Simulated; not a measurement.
# Sr12N4Au, r2SCAN: a self-consistent calculation at fixed positions

Program: an electronic-structure code (development build), plane waves with its own PAW datasets. The system is an isolated atom, molecule or cluster in a periodic box.

## Input

Lengths are in Å, energies in eV and positions fractional. Keys for the starting density, mixing and convergence are left out.

```yaml
crystal:
  lattice:
    - [19.061824, 0.0, 0.0]
    - [0.0, 19.061824, 0.0]
    - [0.0, 0.0, 19.061824]
  atoms:
    - { symbol: Sr, position: [0.297749316, 0.5, 0.5] }
    - { symbol: "N", position: [0.5, 0.515212827, 0.639921186] }
    - { symbol: Sr, position: [0.398874658, 0.429006808, 0.639921186] }
    - { symbol: Sr, position: [0.398874658, 0.617645861, 0.639921186] }
    - { symbol: Au, position: [0.5, 0.676468791, 0.5] }
    - { symbol: "N", position: [0.5, 0.515212827, 0.360078814] }
    - { symbol: "N", position: [0.398874658, 0.413793981, 0.5] }
    - { symbol: Sr, position: [0.398874658, 0.429006808, 0.360078814] }
    - { symbol: Sr, position: [0.5, 0.5, 0.5] }
    - { symbol: Sr, position: [0.398874658, 0.617645861, 0.360078814] }
    - { symbol: Sr, position: [0.5, 0.311360947, 0.5] }
    - { symbol: Sr, position: [0.601125342, 0.429006808, 0.639921186] }
    - { symbol: Sr, position: [0.601125342, 0.617645861, 0.639921186] }
    - { symbol: "N", position: [0.601125342, 0.413793981, 0.5] }
    - { symbol: Sr, position: [0.601125342, 0.429006808, 0.360078814] }
    - { symbol: Sr, position: [0.702250684, 0.5, 0.5] }
    - { symbol: Sr, position: [0.601125342, 0.617645861, 0.360078814] }
kpoints:
  mp_grid: { grid: [1, 1, 1], shift: [0.0, 0.0, 0.0] }
magnetization:
  spin_polarized: false
scf:
  occupations: { method: fermi_dirac }
  lower_state_search: "off"
hamiltonian:
  pseudopotentials: { kind: paw }
  xc: r2scan
basis:
  ecutwfc: 500
```

## Result

- Free energy: -57361.6004 eV per cell, -3374.2118 eV per atom (its zero depends on the PAW datasets)
- Energy extrapolated to zero smearing: -57361.3888 eV per cell
- Valence electrons: 159
- k-points at the start of the run: 1
- Spin: not polarised

Electrons near each atom are the smooth valence density's integral over a sphere (radii in Å: Sr 1.40, N 1.02, Au 1.40). The spheres may overlap, only waves up to 11 Å⁻¹ are summed, and the values aren't ionic charges.

| Atom | Electrons |
|---|---|
| Sr 1 | 8.03 |
| N 2 | 4.63 |
| Sr 3 | 8.05 |
| Sr 4 | 7.96 |
| Au 5 | 17.76 |
| N 6 | 4.63 |
| N 7 | 4.63 |
| Sr 8 | 8.05 |
| Sr 9 | 8.16 |
| Sr 10 | 7.96 |
| Sr 11 | 7.98 |
| Sr 12 | 8.05 |
| Sr 13 | 7.96 |
| N 14 | 4.63 |
| Sr 15 | 8.05 |
| Sr 16 | 8.03 |
| Sr 17 | 7.96 |

Long-wave Fourier components of the smooth valence density, as its integral over the cell times exp(-iG·r), in electrons:

| h k l | d, Å | Re | Im |
|---|---|---|---|
| 0 0 1 | 19.062 | -124 | 0.00 |
| 0 1 0 | 19.062 | -124 | 13.0 |
| 1 0 0 | 19.062 | -125 | 0.00 |
| 0 1 1 | 13.479 | 95.0 | -9.22 |
| 0 1 -1 | 13.479 | 95.0 | -9.22 |
| 1 0 1 | 13.479 | 96.7 | 0.00 |
| 1 0 -1 | 13.479 | 96.7 | 0.00 |
| 1 1 0 | 13.479 | 93.9 | -11.9 |
| 1 -1 0 | 13.479 | 93.9 | 11.9 |
| 1 1 1 | 11.005 | -71.0 | 8.95 |
| 1 1 -1 | 11.005 | -71.0 | 8.95 |
| 1 -1 1 | 11.005 | -71.0 | -8.95 |
| 1 -1 -1 | 11.005 | -71.0 | -8.95 |
| 0 0 2 | 9.531 | 49.2 | 0.00 |

This state isn't known to be the ground state.
